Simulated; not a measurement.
# RbF3V, a composed functional: a self-consistent calculation at fixed positions

Program: an electronic-structure code (development build), plane waves with its own PAW datasets. The cell is strained, with displaced atoms. It was generated, and needn't be a real material.

## Input

Lengths are in Å, energies in eV and positions fractional. Keys for the starting density, mixing and convergence are left out.

```yaml
crystal:
  lattice:
    - [4.238982, -0.02467, 0.000753]
    - [-0.02467, 4.221199, 0.062058]
    - [0.000753, 0.062058, 4.239742]
  atoms:
    - { symbol: Rb, position: [0.979486, 0.991233, 0.998352] }
    - { symbol: F, position: [0.472518, 0.526712, 0.013041] }
    - { symbol: F, position: [0.011392, 0.527065, 0.534497] }
    - { symbol: F, position: [0.526778, 0.013892, 0.523588] }
    - { symbol: V, position: [0.488377, 0.489335, 0.488358] }
kpoints:
  mp_grid: { grid: [3, 3, 3], shift: [0, 0, 0] }
magnetization:
  spin_polarized: false
scf:
  occupations: { method: cold, width: 0.0254 }
hamiltonian:
  pseudopotentials: { kind: paw }
  xc:
    exchange: pbe
    correlation: pbe
    exx: { coeff: 0.226, omega: 0.318 }
basis:
  ecutwfc: 420
```

## Result

The hybrid ran on the mesh above. Its free energy and density were then corrected to a 4×4×4 mesh, by adding the change that a PBE run showed between the two meshes.

- Free energy: -8608.3985 eV per cell, -1721.6797 eV per atom (its zero depends on the PAW datasets)
- Valence electrons: 43
- k-points at the start of the run: 14
- Spin: not polarised

Electrons near each atom are the smooth valence density's integral over a sphere (radii in Å: Rb 1.40, F 0.96, V 1.40). The spheres may overlap, only waves up to 11 Å⁻¹ are summed, and the values aren't ionic charges.

| Atom | Electrons |
|---|---|
| Rb 1 | 7.48 |
| F 2 | 6.75 |
| F 3 | 6.75 |
| F 4 | 6.75 |
| V 5 | 12.14 |

Long-wave Fourier components of the smooth valence density, as its integral over the cell times exp(-iG·r), in electrons:

| h k l | d, Å | Re | Im |
|---|---|---|---|
| 1 0 0 | 4.239 | -10.3 | -0.45 |
| 0 0 1 | 4.238 | -10.2 | 1.11 |
| 0 1 0 | 4.220 | -10.3 | 1.24 |
| 0 1 1 | 3.035 | 7.08 | 2.05 |
| 1 -1 0 | 3.008 | 6.70 | 2.11 |
| 1 0 1 | 2.998 | 6.85 | 1.16 |
| 1 0 -1 | 2.996 | 7.12 | -1.83 |
| 1 1 0 | 2.973 | 7.10 | 4.68 |
| 0 1 -1 | 2.947 | 6.71 | 0.52 |
| 1 -1 -1 | 2.477 | 9.81 | 4.58 |
| 1 1 1 | 2.458 | 9.61 | -5.44 |
| 1 -1 1 | 2.430 | 10.1 | -0.76 |
| 1 1 -1 | 2.410 | 10.2 | -0.20 |
| 2 0 0 | 2.119 | 20.4 | 0.85 |

This state isn't known to be the ground state.
